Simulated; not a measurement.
# O3LaV, HSE06: a self-consistent calculation at fixed positions

Program: an electronic-structure code (development build), plane waves with its own PAW datasets. The cell is strained, with displaced atoms. It was generated, and needn't be a real material.

## Input

Lengths are in Å, energies in eV and positions fractional. Keys for the starting density, mixing and convergence are left out.

```yaml
crystal:
  lattice:
    - [3.895884, -0.025285, -0.025279]
    - [-0.025285, 3.971984, 0.029005]
    - [-0.025279, 0.029005, 3.944566]
  atoms:
    - { symbol: O, position: [0.512968, 0.504179, 0.999307], spin: 0.0 }
    - { symbol: O, position: [0.008037, 0.492741, 0.493812], spin: 0.0 }
    - { symbol: O, position: [0.495003, 0.994735, 0.49975], spin: 0.0 }
    - { symbol: La, position: [0.002849, 0.991113, 0.001614], spin: 0.0 }
    - { symbol: V, position: [0.498044, 0.507368, 0.49814], spin: 2.0 }
kpoints:
  mp_grid: { grid: [5, 5, 5], shift: [0, 0, 0] }
magnetization:
  spin_polarized: true
scf:
  occupations: { method: fermi_dirac }
hamiltonian:
  pseudopotentials: { kind: paw }
  xc: hse06
basis:
  ecutwfc: 420
```

## Result

- Free energy: -10875.1594 eV per cell, -2175.0319 eV per atom (its zero depends on the PAW datasets)
- Energy extrapolated to zero smearing: -10875.1591 eV per cell
- Valence electrons: 42
- k-points at the start of the run: 63
- Spin: collinear
- Total spin moment of the cell: about 2.0 μB

Electrons near each atom are the smooth valence density's integral over a sphere (radii in Å: O 0.95, La 1.40, V 1.40). The spheres may overlap, only waves up to 11 Å⁻¹ are summed, and the values aren't ionic charges. The spin moments are the program's own, from other spheres that don't overlap.

| Atom | Electrons | Spin moment, μB |
|---|---|---|
| O 1 | 5.77 | 0.02 |
| O 2 | 5.79 | 0.02 |
| O 3 | 5.77 | 0.02 |
| La 4 | 8.00 | 0.02 |
| V 5 | 13.20 | 1.44 |

Long-wave Fourier components of the smooth valence density, as its integral over the cell times exp(-iG·r), in electrons:

| h k l | d, Å | Re | Im |
|---|---|---|---|
| 0 1 0 | 3.971 | -9.13 | 0.85 |
| 0 0 1 | 3.944 | -9.14 | -0.36 |
| 1 0 0 | 3.895 | -9.14 | -0.22 |
| 0 1 1 | 2.819 | 7.10 | 0.20 |
| 1 -1 0 | 2.799 | 7.03 | 0.39 |
| 1 0 -1 | 2.789 | 7.04 | 0.88 |
| 0 1 -1 | 2.778 | 6.84 | -0.20 |
| 1 1 0 | 2.763 | 6.82 | -0.86 |
| 1 0 1 | 2.754 | 6.82 | 0.62 |
| 1 -1 -1 | 2.304 | 6.45 | -1.19 |
| 1 1 1 | 2.264 | 6.31 | 0.20 |
| 1 1 -1 | 2.262 | 6.32 | 0.07 |
| 1 -1 1 | 2.262 | 6.34 | -1.04 |
| 0 2 0 | 1.986 | 16.0 | -0.05 |

This state isn't known to be the ground state. A hybrid can settle in a wrong state on a partly filled d or f shell, so these values are doubtful.
